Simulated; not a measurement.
# Hg8Cl8, r2SCAN: a self-consistent calculation at fixed positions

Program: an electronic-structure code (development build), plane waves with its own PAW datasets. The cell is a known structure type with other elements put in, at an estimated volume, with no exact symmetry. It was generated, and needn't be a real material.

## Input

Lengths are in Å, energies in eV and positions fractional. Keys for the starting density, mixing and convergence are left out.

```yaml
crystal:
  lattice:
    - [0.02871022, 6.21734109, 0.02417567]
    - [6.32696194, -3.07960865, -0.00057041]
    - [2.68171894, -0.02496433, -9.64862393]
  atoms:
    - { symbol: Hg, position: [0.498982, 0.47925, 0.014532] }
    - { symbol: Hg, position: [0.967713, 0.503097, 0.481051] }
    - { symbol: Hg, position: [0.608636, 0.017057, 0.755247] }
    - { symbol: Hg, position: [0.424398, 0.006646, 0.252679] }
    - { symbol: Hg, position: [0.167035, 0.905157, 0.878855] }
    - { symbol: Hg, position: [0.240608, 0.088324, 0.619074] }
    - { symbol: Hg, position: [0.83829, 0.099488, 0.10614] }
    - { symbol: Hg, position: [0.785504, 0.899151, 0.414594] }
    - { symbol: Cl, position: [0.263317, 0.1551, 0.046448] }
    - { symbol: Cl, position: [0.130866, 0.844934, 0.428608] }
    - { symbol: Cl, position: [0.751319, 0.879588, 0.928225] }
    - { symbol: Cl, position: [0.863212, 0.154757, 0.571275] }
    - { symbol: Cl, position: [0.476534, 0.380945, 0.35893] }
    - { symbol: Cl, position: [0.143028, 0.610762, 0.136324] }
    - { symbol: Cl, position: [0.473536, 0.60927, 0.637673] }
    - { symbol: Cl, position: [0.879843, 0.354875, 0.840929] }
kpoints:
  mp_grid: { grid: [3, 3, 2], shift: [0.5, 0.0, 0.0] }
magnetization:
  spin_polarized: false
scf:
  occupations: { method: fermi_dirac }
  lower_state_search: "off"
hamiltonian:
  pseudopotentials: { kind: paw }
  xc: r2scan
basis:
  ecutwfc: 500
```

## Result

- Free energy: -119286.8543 eV per cell, -7455.4284 eV per atom (its zero depends on the PAW datasets)
- Energy extrapolated to zero smearing: -119286.7657 eV per cell
- Valence electrons: 216
- k-points at the start of the run: 10
- Spin: not polarised

Electrons near each atom are the smooth valence density's integral over a sphere (radii in Å: Hg 1.40, Cl 1.28). The spheres may overlap, only waves up to 11 Å⁻¹ are summed, and the values aren't ionic charges.

| Atom | Electrons |
|---|---|
| Hg 1 | 18.81 |
| Hg 2 | 18.90 |
| Hg 3 | 19.08 |
| Hg 4 | 18.75 |
| Hg 5 | 18.70 |
| Hg 6 | 18.69 |
| Hg 7 | 18.62 |
| Hg 8 | 18.74 |
| Cl 9 | 6.68 |
| Cl 10 | 6.77 |
| Cl 11 | 6.56 |
| Cl 12 | 6.68 |
| Cl 13 | 6.16 |
| Cl 14 | 6.16 |
| Cl 15 | 6.18 |
| Cl 16 | 6.23 |

Long-wave Fourier components of the smooth valence density, as the integral over the cell of the density times exp(-iG·r), in electrons:

| h k l | d, Å | Re | Im |
|---|---|---|---|
| 0 0 1 | 9.653 | -1.39 | 1.99 |
| 0 1 0 | 6.112 | 54.7 | -5.76 |
| 0 1 1 | 5.926 | 2.03 | 2.08 |
| 1 0 0 | 5.566 | -3.24 | 3.39 |
| 1 -1 0 | 5.517 | -5.88 | -4.07 |
| 1 0 1 | 5.080 | -12.0 | -2.63 |
| 1 -1 -1 | 5.076 | 4.15 | 4.38 |
| 0 0 2 | 4.827 | 21.8 | 1.71 |
| 0 1 -1 | 4.637 | -0.48 | -14.2 |
| 1 0 -1 | 4.600 | -25.5 | -5.44 |
| 1 -1 1 | 4.548 | 16.0 | 4.16 |
| 0 1 2 | 4.400 | -72.2 | 4.53 |
| 1 -1 -2 | 3.885 | 18.5 | 4.26 |
| 1 0 2 | 3.872 | 20.2 | 14.2 |

This state isn't known to be the ground state.
